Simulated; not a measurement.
# DyCl2, r2SCAN: a self-consistent calculation at fixed positions

Program: an electronic-structure code (development build), plane waves with its own PAW datasets. The cell is a known structure type with other elements put in, at an estimated volume. It was generated, and needn't be a real material.

## Input

Lengths are in Å, energies in eV and positions fractional. Keys for the starting density, mixing and convergence are left out.

```yaml
crystal:
  lattice:
    - [0.0, 3.27520412, 3.27520412]
    - [3.27520412, 0.0, 3.27520412]
    - [3.27520412, 3.27520412, 0.0]
  atoms:
    - { symbol: Dy, position: [0.0, 0.0, 0.0], spin: 4.0 }
    - { symbol: Cl, position: [0.25, 0.25, 0.25] }
    - { symbol: Cl, position: [0.75, 0.75, 0.75] }
kpoints:
  mp_grid: { grid: [5, 5, 5], shift: [0.0, 0.0, 0.0] }
magnetization:
  spin_polarized: true
scf:
  occupations: { method: fermi_dirac, width: 0.0429 }
hamiltonian:
  pseudopotentials: { kind: paw }
  xc: r2scan
basis:
  ecutwfc: 500
```

## Result

- Free energy: -12792.6344 eV per cell, -4264.2115 eV per atom (its zero depends on the PAW datasets)
- Energy extrapolated to zero smearing: -12792.6260 eV per cell
- Valence electrons: 34
- k-points at the start of the run: 63 (the crystal's symmetry wasn't imposed)
- Spin: collinear
- Total spin moment of the cell: about 4.1 μB

Electrons near each atom are the smooth valence density's integral over a sphere (radii in Å: Dy 1.40, Cl 1.28). The spheres may overlap, only waves up to 11 Å⁻¹ are summed, and the values aren't ionic charges. The spin moments are the program's own, from other spheres that don't overlap.

| Atom | Electrons | Spin moment, μB |
|---|---|---|
| Dy 1 | 17.91 | 4.11 |
| Cl 2 | 6.34 | -0.01 |
| Cl 3 | 6.34 | -0.01 |

Long-wave Fourier components of the smooth valence density, as the integral over the cell of the density times exp(-iG·r), in electrons:

| h k l | d, Å | Re | Im |
|---|---|---|---|
| 0 0 1 | 3.782 | 14.6 | 0.00 |
| 0 1 0 | 3.782 | 14.6 | 0.00 |
| 1 0 0 | 3.782 | 14.6 | 0.00 |
| 1 1 1 | 3.782 | 14.6 | 0.00 |
| 0 1 1 | 3.275 | 5.55 | 0.00 |
| 1 0 1 | 3.275 | 5.55 | 0.00 |
| 1 1 0 | 3.275 | 5.55 | 0.00 |
| 0 1 -1 | 2.316 | 14.7 | 0.00 |
| 1 0 -1 | 2.316 | 14.7 | 0.00 |
| 1 1 2 | 2.316 | 14.7 | 0.00 |
| 1 2 1 | 2.316 | 14.7 | 0.00 |
| 1 -1 0 | 2.316 | 14.7 | 0.00 |
| 2 1 1 | 2.316 | 14.7 | 0.00 |
| 0 1 2 | 1.975 | 8.66 | 0.00 |

This state isn't known to be the ground state. An open f shell has many self-consistent states, and a run often ends in a higher one.
